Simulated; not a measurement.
# S4Sm2Li2, PBE: a self-consistent calculation at fixed positions

Program: an electronic-structure code (development build), plane waves with its own PAW datasets. The cell is a known structure type with other elements put in, at an estimated volume. It was generated, and needn't be a real material.

## Input

Lengths are in Å, energies in eV and positions fractional. Keys for the starting density, mixing and convergence are left out.

```yaml
crystal:
  lattice:
    - [3.81761909, 6.61230272, 0.0]
    - [-1.90880954, 3.30615136, 0.0]
    - [0.0, -2.20410091, 6.45477076]
  atoms:
    - { symbol: S, position: [0.129, 0.258, 0.774], spin: 0.0 }
    - { symbol: S, position: [0.629, 0.258, 0.774], spin: 0.0 }
    - { symbol: S, position: [0.371, 0.742, 0.226], spin: 0.0 }
    - { symbol: S, position: [0.871, 0.742, 0.226], spin: 0.0 }
    - { symbol: Sm, position: [0.0, 0.0, 0.0], spin: 5.0 }
    - { symbol: Sm, position: [0.5, 0.0, 0.0], spin: 5.0 }
    - { symbol: Li, position: [0.25, 0.5, 0.5], spin: 0.0 }
    - { symbol: Li, position: [0.75, 0.5, 0.5], spin: 0.0 }
kpoints:
  mp_grid: { grid: [3, 6, 3], shift: [0.0, 0.0, 0.5] }
magnetization:
  spin_polarized: true
scf:
  occupations: { method: fermi_dirac }
hamiltonian:
  pseudopotentials: { kind: paw }
  xc: pbe
basis:
  ecutwfc: 420
```

## Result

- Free energy: -20519.0597 eV per cell, -2564.8825 eV per atom (its zero depends on the PAW datasets)
- Energy extrapolated to zero smearing: -20518.8760 eV per cell
- Valence electrons: 62
- k-points at the start of the run: 28 (the crystal's symmetry wasn't imposed)
- Spin: collinear
- Total spin moment of the cell: about 10.0 μB

Electrons near each atom are the smooth valence density's integral over a sphere (radii in Å: S 1.32, Sm 1.40, Li 1.40). The spheres may overlap, only waves up to 11 Å⁻¹ are summed, and the values aren't ionic charges. The spin moments are the program's own, from other spheres that don't overlap.

| Atom | Electrons | Spin moment, μB |
|---|---|---|
| S 1 | 5.46 | -0.12 |
| S 2 | 5.46 | -0.12 |
| S 3 | 5.46 | -0.12 |
| S 4 | 5.46 | -0.12 |
| Sm 5 | 13.92 | 5.12 |
| Sm 6 | 13.92 | 5.12 |
| Li 7 | 2.42 | -0.01 |
| Li 8 | 2.42 | -0.01 |

Long-wave Fourier components of the smooth valence density, as its integral over the cell times exp(-iG·r), in electrons:

| h k l | d, Å | Re | Im |
|---|---|---|---|
| 0 0 1 | 6.455 | 25.2 | 0.00 |
| 2 0 0 | 3.259 | 14.3 | 0.00 |
| 0 1 0 | 3.259 | 14.3 | 0.00 |
| 2 1 -1 | 3.259 | 14.3 | 0.00 |
| 0 0 2 | 3.227 | 10.8 | 0.00 |
| 2 0 -1 | 3.129 | 10.3 | 0.00 |
| 0 1 -1 | 3.129 | 10.3 | 0.00 |
| 2 1 0 | 3.129 | 10.3 | 0.00 |
| 2 0 1 | 2.730 | 28.0 | 0.00 |
| 0 1 1 | 2.730 | 28.0 | 0.00 |
| 2 1 -2 | 2.730 | 28.0 | 0.00 |
| 2 0 -2 | 2.514 | 9.06 | 0.00 |
| 0 1 -2 | 2.514 | 9.06 | 0.00 |
| 2 1 1 | 2.514 | 9.06 | 0.00 |

This state isn't known to be the ground state. An open f shell has many self-consistent states, and a run often ends in a higher one.
